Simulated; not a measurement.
# SiGe, r2SCAN with spin-orbit coupling: a self-consistent calculation at fixed positions

Program: an electronic-structure code (development build), plane waves with its own PAW datasets. The cell is a known structure type with other elements put in, at an estimated volume. It was generated, and needn't be a real material.

## Input

Lengths are in Å, energies in eV and positions fractional. Keys for the starting density, mixing and convergence are left out.

```yaml
crystal:
  lattice:
    - [0.0, 3.561399, 0.0]
    - [3.561399, 0.0, 0.0]
    - [1.7807, 1.7807, -2.795435]
  atoms:
    - { symbol: Si, position: [0.414, 0.414, 0.172] }
    - { symbol: Ge, position: [0.0, 0.0, 0.0] }
kpoints:
  mp_grid: { grid: [6, 6, 6], shift: [0.0, 0.0, 0.5] }
magnetization:
  noncollinear: true
  spin_orbit: true
scf:
  occupations: { method: fermi_dirac }
hamiltonian:
  pseudopotentials: { kind: paw_fr }
  xc: r2scan
basis:
  ecutwfc: 500
```

## Result

- Free energy: -4938.1040 eV per cell, -2469.0520 eV per atom (its zero depends on the PAW datasets)
- Energy extrapolated to zero smearing: -4938.0880 eV per cell
- Valence electrons: 18
- k-points at the start of the run: 28
- Spin: spinor wavefunctions, with every site's spin moment under 0.01 μB

Electrons near each atom are the smooth valence density's integral over a sphere (radii in Å: Si 1.40, Ge 1.40). The spheres may overlap, only waves up to 11 Å⁻¹ are summed, and the values aren't ionic charges.

| Atom | Electrons |
|---|---|
| Si 1 | 3.40 |
| Ge 2 | 13.17 |

Long-wave Fourier components of the smooth valence density, as its integral over the cell times exp(-iG·r), in electrons:

| h k l | d, Å | Re | Im |
|---|---|---|---|
| 0 1 0 | 3.004 | 8.80 | -0.58 |
| 0 1 1 | 3.004 | 8.80 | 0.58 |
| 1 0 0 | 3.004 | 8.80 | -0.58 |
| 1 0 1 | 3.004 | 8.80 | 0.58 |
| 0 0 1 | 2.795 | 9.63 | -0.72 |
| 1 1 1 | 2.518 | 9.20 | 0.00 |
| 1 -1 0 | 2.518 | 9.20 | 0.00 |
| 1 1 0 | 1.871 | 6.79 | -0.08 |
| 1 1 2 | 1.871 | 6.79 | 0.08 |
| 1 -1 1 | 1.871 | 6.79 | 0.08 |
| 1 -1 -1 | 1.871 | 6.79 | -0.08 |
| 0 2 1 | 1.781 | 6.46 | 0.00 |
| 2 0 1 | 1.781 | 6.46 | 0.00 |
| 0 1 2 | 1.651 | 6.11 | -0.22 |

This state isn't known to be the ground state.
